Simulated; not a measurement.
# InZn4, a composed functional: a self-consistent calculation at fixed positions

Program: an electronic-structure code (development build), plane waves with its own PAW datasets. The cell is a known structure type with other elements put in, at an estimated volume. It was generated, and needn't be a real material.

## Input

Lengths are in Å, energies in eV and positions fractional. Keys for the starting density, mixing and convergence are left out.

```yaml
crystal:
  lattice:
    - [4.602592, 0.0, 0.0]
    - [0.0, 4.602592, 0.0]
    - [0.0, 0.0, 4.602592]
  atoms:
    - { symbol: In, position: [0.0, 0.0, 0.0] }
    - { symbol: Zn, position: [0.25, 0.25, 0.25] }
    - { symbol: Zn, position: [0.75, 0.75, 0.25] }
    - { symbol: Zn, position: [0.25, 0.75, 0.75] }
    - { symbol: Zn, position: [0.75, 0.25, 0.75] }
kpoints:
  mp_grid: { grid: [4, 4, 4], shift: [0.5, 0.5, 0.5] }
magnetization:
  spin_polarized: false
scf:
  occupations: { method: fermi_dirac }
  lower_state_search: "off"
hamiltonian:
  pseudopotentials: { kind: paw }
  xc: { exchange: { rpw86: 0.55, b88: 0.45 }, correlation: lda }
basis:
  ecutwfc: 420
```

## Result

- Free energy: -19167.7341 eV per cell, -3833.5468 eV per atom (its zero depends on the PAW datasets)
- Energy extrapolated to zero smearing: -19167.6898 eV per cell
- Valence electrons: 61
- k-points at the start of the run: 4
- Spin: not polarised

Electrons near each atom are the smooth valence density's integral over a sphere (radii in Å: In 1.40, Zn 1.40). The spheres may overlap, only waves up to 11 Å⁻¹ are summed, and the values aren't ionic charges.

| Atom | Electrons |
|---|---|
| In 1 | 13.26 |
| Zn 2 | 11.66 |
| Zn 3 | 11.66 |
| Zn 4 | 11.66 |
| Zn 5 | 11.66 |

Long-wave Fourier components of the smooth valence density, as its integral over the cell times exp(-iG·r), in electrons:

| h k l | d, Å | Re | Im |
|---|---|---|---|
| 0 0 1 | 4.603 | 10.1 | 0.00 |
| 0 1 0 | 4.603 | 10.1 | 0.00 |
| 1 0 0 | 4.603 | 10.1 | 0.00 |
| 0 1 1 | 3.255 | 8.17 | 0.00 |
| 0 1 -1 | 3.255 | 8.17 | 0.00 |
| 1 0 1 | 3.255 | 8.17 | 0.00 |
| 1 0 -1 | 3.255 | 8.17 | 0.00 |
| 1 1 0 | 3.255 | 8.17 | 0.00 |
| 1 -1 0 | 3.255 | 8.17 | 0.00 |
| 1 1 1 | 2.657 | 6.68 | 31.4 |
| 1 1 -1 | 2.657 | 6.68 | -31.4 |
| 1 -1 1 | 2.657 | 6.68 | -31.4 |
| 1 -1 -1 | 2.657 | 6.68 | 31.4 |
| 0 0 2 | 2.301 | -22.8 | 0.00 |

This state isn't known to be the ground state.
